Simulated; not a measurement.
# ZrInAu2, a composed functional: a self-consistent calculation at fixed positions

Program: an electronic-structure code (development build), plane waves with its own PAW datasets. The cell is strained, with displaced atoms. It was generated, and needn't be a real material.

## Input

Lengths are in Å, energies in eV and positions fractional. Keys for the starting density, mixing and convergence are left out.

```yaml
crystal:
  lattice:
    - [0.156027, 3.478909, 3.484268]
    - [3.409093, 0.186408, 3.453886]
    - [3.463191, 3.502625, 0.13231]
  atoms:
    - { symbol: Zr, position: [0.516308, 0.413731, 0.523279] }
    - { symbol: In, position: [0.938089, 0.063931, 0.122453] }
    - { symbol: Au, position: [0.151731, 0.255449, 0.389871] }
    - { symbol: Au, position: [0.825688, 0.671163, 0.765294] }
kpoints:
  mp_grid: { grid: [5, 5, 5], shift: [0.5, 0.0, 0.0] }
magnetization:
  spin_polarized: false
scf:
  occupations: { method: gaussian, width: 0.0902 }
  lower_state_search: "off"
hamiltonian:
  pseudopotentials: { kind: paw }
  xc: { exchange: { b88: 0.46, rpbe: 0.54 }, correlation: pbe }
basis:
  ecutwfc: 420
```

## Result

- Free energy: -36155.8927 eV per cell, -9038.9732 eV per atom (its zero depends on the PAW datasets)
- Energy extrapolated to zero smearing: -36155.8872 eV per cell
- Valence electrons: 63
- k-points at the start of the run: 63
- Spin: not polarised

Electrons near each atom are the smooth valence density's integral over a sphere (radii in Å: Zr 1.40, In 1.40, Au 1.40). The spheres may overlap, only waves up to 11 Å⁻¹ are summed, and the values aren't ionic charges.

| Atom | Electrons |
|---|---|
| Zr 1 | 10.26 |
| In 2 | 11.91 |
| Au 3 | 18.08 |
| Au 4 | 18.22 |

Long-wave Fourier components of the smooth valence density, as its integral over the cell times exp(-iG·r), in electrons:

| h k l | d, Å | Re | Im |
|---|---|---|---|
| 1 1 1 | 4.092 | 2.21 | -9.58 |
| 0 0 1 | 3.887 | -10.4 | -0.26 |
| 1 0 0 | 3.848 | 15.4 | 5.29 |
| 0 1 0 | 3.804 | -5.16 | -9.08 |
| 1 1 0 | 3.399 | -9.29 | -4.60 |
| 1 0 1 | 3.390 | -9.05 | 5.60 |
| 0 1 1 | 3.352 | -10.4 | 0.23 |
| 1 1 2 | 2.460 | 17.6 | -15.9 |
| 2 1 1 | 2.458 | 27.1 | -3.45 |
| 1 2 1 | 2.421 | 22.4 | -1.56 |
| 1 0 -1 | 2.354 | 15.4 | 11.1 |
| 0 1 -1 | 2.346 | 22.1 | 16.5 |
| 1 -1 0 | 2.314 | 19.1 | -0.25 |
| 2 1 2 | 2.111 | -0.90 | -5.30 |

This state isn't known to be the ground state.
